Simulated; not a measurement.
# Re2Si2Tl2, PBE: a self-consistent calculation at fixed positions

Program: an electronic-structure code (development build), plane waves with its own PAW datasets. The cell is a known structure type with other elements put in, at an estimated volume. It was generated, and needn't be a real material.

## Input

Lengths are in Å, energies in eV and positions fractional. Keys for the starting density, mixing and convergence are left out.

```yaml
crystal:
  lattice:
    - [3.451809, 0.0, 0.0]
    - [0.0, 3.451809, 0.0]
    - [0.0, 0.0, 8.703546]
  atoms:
    - { symbol: Re, position: [0.75, 0.75, 0.73063] }
    - { symbol: Re, position: [0.25, 0.25, 0.26937] }
    - { symbol: Si, position: [0.25, 0.25, 0.9146] }
    - { symbol: Si, position: [0.75, 0.75, 0.0854] }
    - { symbol: Tl, position: [0.75, 0.75, 0.4152] }
    - { symbol: Tl, position: [0.25, 0.25, 0.5848] }
kpoints:
  mp_grid: { grid: [5, 5, 2], shift: [0.5, 0.5, 0.5] }
magnetization:
  spin_polarized: false
scf:
  occupations: { method: fermi_dirac }
  lower_state_search: "off"
hamiltonian:
  pseudopotentials: { kind: paw }
  xc: pbe
basis:
  ecutwfc: 420
```

## Result

- Free energy: -45889.1179 eV per cell, -7648.1863 eV per atom (its zero depends on the PAW datasets)
- Energy extrapolated to zero smearing: -45889.0958 eV per cell
- Valence electrons: 64
- k-points at the start of the run: 6
- Spin: not polarised

Electrons near each atom are the smooth valence density's integral over a sphere (radii in Å: Re 1.40, Si 1.40, Tl 1.40). The spheres may overlap, only waves up to 11 Å⁻¹ are summed, and the values aren't ionic charges.

| Atom | Electrons |
|---|---|
| Re 1 | 13.56 |
| Re 2 | 13.56 |
| Si 3 | 3.06 |
| Si 4 | 3.06 |
| Tl 5 | 11.83 |
| Tl 6 | 11.83 |

Long-wave Fourier components of the smooth valence density, as its integral over the cell times exp(-iG·r), in electrons:

| h k l | d, Å | Re | Im |
|---|---|---|---|
| 0 0 1 | 8.704 | -18.0 | 0.00 |
| 0 0 2 | 4.352 | -10.4 | 0.00 |
| 0 1 1 | 3.209 | -8.75 | 0.00 |
| 0 1 -1 | 3.209 | 8.75 | 0.00 |
| 1 0 1 | 3.209 | -8.75 | 0.00 |
| 1 0 -1 | 3.209 | 8.75 | 0.00 |
| 0 0 3 | 2.901 | 5.93 | 0.00 |
| 0 1 2 | 2.704 | -5.91 | 0.00 |
| 0 1 -2 | 2.704 | 5.91 | 0.00 |
| 1 0 2 | 2.704 | -5.91 | 0.00 |
| 1 0 -2 | 2.704 | 5.91 | 0.00 |
| 1 1 0 | 2.441 | -24.1 | 0.00 |
| 1 -1 0 | 2.441 | 24.1 | 0.00 |
| 1 1 1 | 2.350 | 9.61 | 0.00 |

This state isn't known to be the ground state.
